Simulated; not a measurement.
# Mn2Rh4Sn2, PBE with spin-orbit coupling: a self-consistent calculation at fixed positions

Program: an electronic-structure code (development build), plane waves with its own PAW datasets. The cell is a known structure type with other elements put in, at an estimated volume. It was generated, and needn't be a real material.

## Input

Lengths are in Å, energies in eV and positions fractional. Keys for the starting density, mixing and convergence are left out.

```yaml
crystal:
  lattice:
    - [3.094225, 3.094225, 6.18845]
    - [-3.094225, 3.094225, 0.0]
    - [3.094225, 3.094225, 0.0]
  atoms:
    - { symbol: Mn, position: [0.0, 0.5, 0.5], spin: 4.5, spin_axis: [0.70711, 0.70711, 0.0] }
    - { symbol: Mn, position: [0.5, 0.0, 0.5], spin: 4.5, spin_axis: [0.70711, 0.70711, 0.0] }
    - { symbol: Rh, position: [0.25, 0.0, 0.25], spin: 1, spin_axis: [0.70711, 0.70711, 0.0] }
    - { symbol: Rh, position: [0.75, 0.5, 0.25], spin: 1, spin_axis: [0.70711, 0.70711, 0.0] }
    - { symbol: Rh, position: [0.25, 0.5, 0.75], spin: 1, spin_axis: [0.70711, 0.70711, 0.0] }
    - { symbol: Rh, position: [0.75, 0.0, 0.75], spin: 1, spin_axis: [0.70711, 0.70711, 0.0] }
    - { symbol: Sn, position: [0.0, 0.0, 0.0] }
    - { symbol: Sn, position: [0.5, 0.5, 0.0] }
kpoints:
  mp_grid: { grid: [3, 4, 5], shift: [0.5, 0.5, 0.0] }
magnetization:
  noncollinear: true
  spin_orbit: true
scf:
  occupations: { method: cold, width: 0.1727 }
hamiltonian:
  pseudopotentials: { kind: paw_fr }
  xc: pbe
basis:
  ecutwfc: 420
```

## Result

- Free energy: -45472.5195 eV per cell, -5684.0649 eV per atom (its zero depends on the PAW datasets)
- Energy extrapolated to zero smearing: -45472.5121 eV per cell
- Valence electrons: 126
- k-points at the start of the run: 16
- Spin: spinor wavefunctions
- Total spin moment of the cell: about (4.9, 4.9, -6.2) μB

Electrons near each atom are the smooth valence density's integral over a sphere (radii in Å: Mn 1.40, Rh 1.40, Sn 1.40). The spheres may overlap, only waves up to 11 Å⁻¹ are summed, and the values aren't ionic charges. The spin moments are the program's own, under a smooth weight round each atom that overlaps its neighbours', so an atom can show some of a neighbour's spin and they needn't add up to the total.

| Atom | Electrons | Spin moment (x, y, z), μB |
|---|---|---|
| Mn 1 | 14.45 | 1.84, 1.84, -2.33 |
| Mn 2 | 14.45 | 1.84, 1.84, -2.33 |
| Rh 3 | 16.43 | 0.21, 0.21, -0.27 |
| Rh 4 | 16.43 | 0.21, 0.21, -0.27 |
| Rh 5 | 16.43 | 0.21, 0.21, -0.27 |
| Rh 6 | 16.43 | 0.21, 0.21, -0.27 |
| Sn 7 | 12.61 | 0.00, 0.00, 0.00 |
| Sn 8 | 12.61 | 0.00, 0.00, 0.00 |

Long-wave Fourier components of the smooth valence density, as its integral over the cell times exp(-iG·r), in electrons:

| h k l | d, Å | Re | Im |
|---|---|---|---|
| 0 0 1 | 3.573 | -4.17 | 0.00 |
| 1 1 0 | 3.573 | -4.17 | 0.00 |
| 1 -1 0 | 3.573 | -4.17 | 0.00 |
| 2 0 1 | 3.573 | -4.17 | 0.00 |
| 1 1 1 | 3.094 | -6.17 | 0.00 |
| 1 -1 1 | 3.094 | -6.17 | 0.00 |
| 2 0 0 | 3.094 | -6.18 | 0.00 |
| 0 2 0 | 2.188 | 58.4 | 0.00 |
| 1 1 -1 | 2.188 | 58.4 | 0.00 |
| 1 -1 -1 | 2.188 | 58.4 | 0.00 |
| 2 0 2 | 2.188 | 58.4 | 0.00 |
| 3 1 1 | 2.188 | 58.4 | 0.00 |
| 3 -1 1 | 2.188 | 58.4 | 0.00 |
| 0 2 1 | 1.866 | -4.51 | 0.00 |

This state isn't known to be the ground state.
